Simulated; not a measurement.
# RbIO3, PBE: a self-consistent calculation at fixed positions

Program: an electronic-structure code (development build), plane waves with its own PAW datasets. The cell matches entry 5910051 of the Crystallography Open Database, at 0.973 times its volume per atom.

## Input

Lengths are in Å, energies in eV and positions fractional. Keys for the starting density, mixing and convergence are left out.

```yaml
crystal:
  lattice:
    - [4.478768, 0.0, 0.0]
    - [0.0, 4.478768, 0.0]
    - [0.0, 0.0, 4.478768]
  atoms:
    - { symbol: Rb, position: [0.0, 0.0, 0.0] }
    - { symbol: I, position: [0.5, 0.5, 0.5] }
    - { symbol: O, position: [0.5, 0.5, 0.0] }
    - { symbol: O, position: [0.0, 0.5, 0.5] }
    - { symbol: O, position: [0.5, 0.0, 0.5] }
kpoints:
  mp_grid: { grid: [4, 4, 4], shift: [0.0, 0.0, 0.0] }
magnetization:
  spin_polarized: false
scf:
  occupations: { method: fermi_dirac, width: 0.0195 }
  lower_state_search: "off"
hamiltonian:
  pseudopotentials: { kind: paw }
  xc: pbe
basis:
  ecutwfc: 420
```

## Result

- Free energy: -12477.8122 eV per cell, -2495.5624 eV per atom (its zero depends on the PAW datasets)
- Energy extrapolated to zero smearing: -12477.8112 eV per cell
- Valence electrons: 44
- k-points at the start of the run: 10
- Spin: not polarised

Electrons near each atom are the smooth valence density's integral over a sphere (radii in Å: Rb 1.40, I 1.40, O 0.95). The spheres may overlap, only waves up to 11 Å⁻¹ are summed, and the values aren't ionic charges.

| Atom | Electrons |
|---|---|
| Rb 1 | 7.48 |
| I 2 | 14.75 |
| O 3 | 5.49 |
| O 4 | 5.49 |
| O 5 | 5.49 |

Long-wave Fourier components of the smooth valence density, as the integral over the cell of the density times exp(-iG·r), in electrons:

| h k l | d, Å | Re | Im |
|---|---|---|---|
| 0 0 1 | 4.479 | -11.9 | 0.00 |
| 0 1 0 | 4.479 | -11.9 | 0.00 |
| 1 0 0 | 4.479 | -11.9 | 0.00 |
| 0 1 1 | 3.167 | 10.1 | 0.00 |
| 0 1 -1 | 3.167 | 10.1 | 0.00 |
| 1 0 1 | 3.167 | 10.1 | 0.00 |
| 1 0 -1 | 3.167 | 10.1 | 0.00 |
| 1 1 0 | 3.167 | 10.1 | 0.00 |
| 1 -1 0 | 3.167 | 10.1 | 0.00 |
| 1 1 1 | 2.586 | 6.58 | 0.00 |
| 1 1 -1 | 2.586 | 6.58 | 0.00 |
| 1 -1 1 | 2.586 | 6.58 | 0.00 |
| 1 -1 -1 | 2.586 | 6.58 | 0.00 |
| 0 0 2 | 2.239 | 20.2 | 0.00 |

This state isn't known to be the ground state.
